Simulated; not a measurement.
# Cl3C, a composed functional: a self-consistent calculation at fixed positions

Program: an electronic-structure code (development build), plane waves with its own PAW datasets. The cell is a known structure type with other elements put in, at an estimated volume. It was generated, and needn't be a real material.

## Input

Lengths are in Å, energies in eV and positions fractional. Keys for the starting density, mixing and convergence are left out.

```yaml
crystal:
  lattice:
    - [3.385118, 0.0, 0.0]
    - [-1.692559, 2.9316, 0.0]
    - [0.0, 0.0, 8.289887]
  atoms:
    - { symbol: Cl, position: [0.0, 0.0, 0.0] }
    - { symbol: Cl, position: [0.33333, 0.66667, 0.33333] }
    - { symbol: Cl, position: [0.66667, 0.33333, 0.66667] }
    - { symbol: C, position: [0.0, 0.0, 0.5] }
kpoints:
  mp_grid: { grid: [4, 4, 1], shift: [0, 0, 0] }
magnetization:
  spin_polarized: false
scf:
  occupations: { method: methfessel_paxton, width: 0.0653 }
hamiltonian:
  pseudopotentials: { kind: paw }
  xc: { preset: r2scan0, exx: 0.19 }
basis:
  ecutwfc: 500
```

## Result

The hybrid ran on the mesh above. Its free energy and density were then corrected to a 6×6×2 mesh, by adding the change that an r2SCAN run showed between the two meshes.

- Free energy: -3495.4692 eV per cell, -873.8673 eV per atom (its zero depends on the PAW datasets)
- Valence electrons: 25
- k-points at the start of the run: 4
- Spin: not polarised

Electrons near each atom are the smooth valence density's integral over a sphere (radii in Å: Cl 1.28, C 1.06). The spheres may overlap, only waves up to 11 Å⁻¹ are summed, and the values aren't ionic charges.

| Atom | Electrons |
|---|---|
| Cl 1 | 5.84 |
| Cl 2 | 6.07 |
| Cl 3 | 6.07 |
| C 4 | 2.88 |

Long-wave Fourier components of the smooth valence density, as its integral over the cell times exp(-iG·r), in electrons:

| h k l | d, Å | Re | Im |
|---|---|---|---|
| 0 0 1 | 8.290 | -3.57 | 0.00 |
| 0 0 2 | 4.145 | 2.65 | 0.00 |
| 0 1 0 | 2.932 | 1.92 | 0.00 |
| 1 0 0 | 2.932 | 1.92 | 0.00 |
| 1 -1 0 | 2.932 | 1.92 | 0.00 |
| 0 1 1 | 2.764 | 7.26 | 0.00 |
| 0 1 -1 | 2.764 | -1.79 | 0.00 |
| 1 0 1 | 2.764 | -1.79 | 0.00 |
| 1 0 -1 | 2.764 | 7.26 | 0.00 |
| 1 -1 1 | 2.764 | 7.26 | 0.00 |
| 1 -1 -1 | 2.764 | -1.79 | 0.00 |
| 0 0 3 | 2.763 | 7.11 | 0.00 |
| 0 1 2 | 2.393 | 1.32 | 0.00 |
| 0 1 -2 | 2.393 | 8.21 | 0.00 |

This state isn't known to be the ground state.
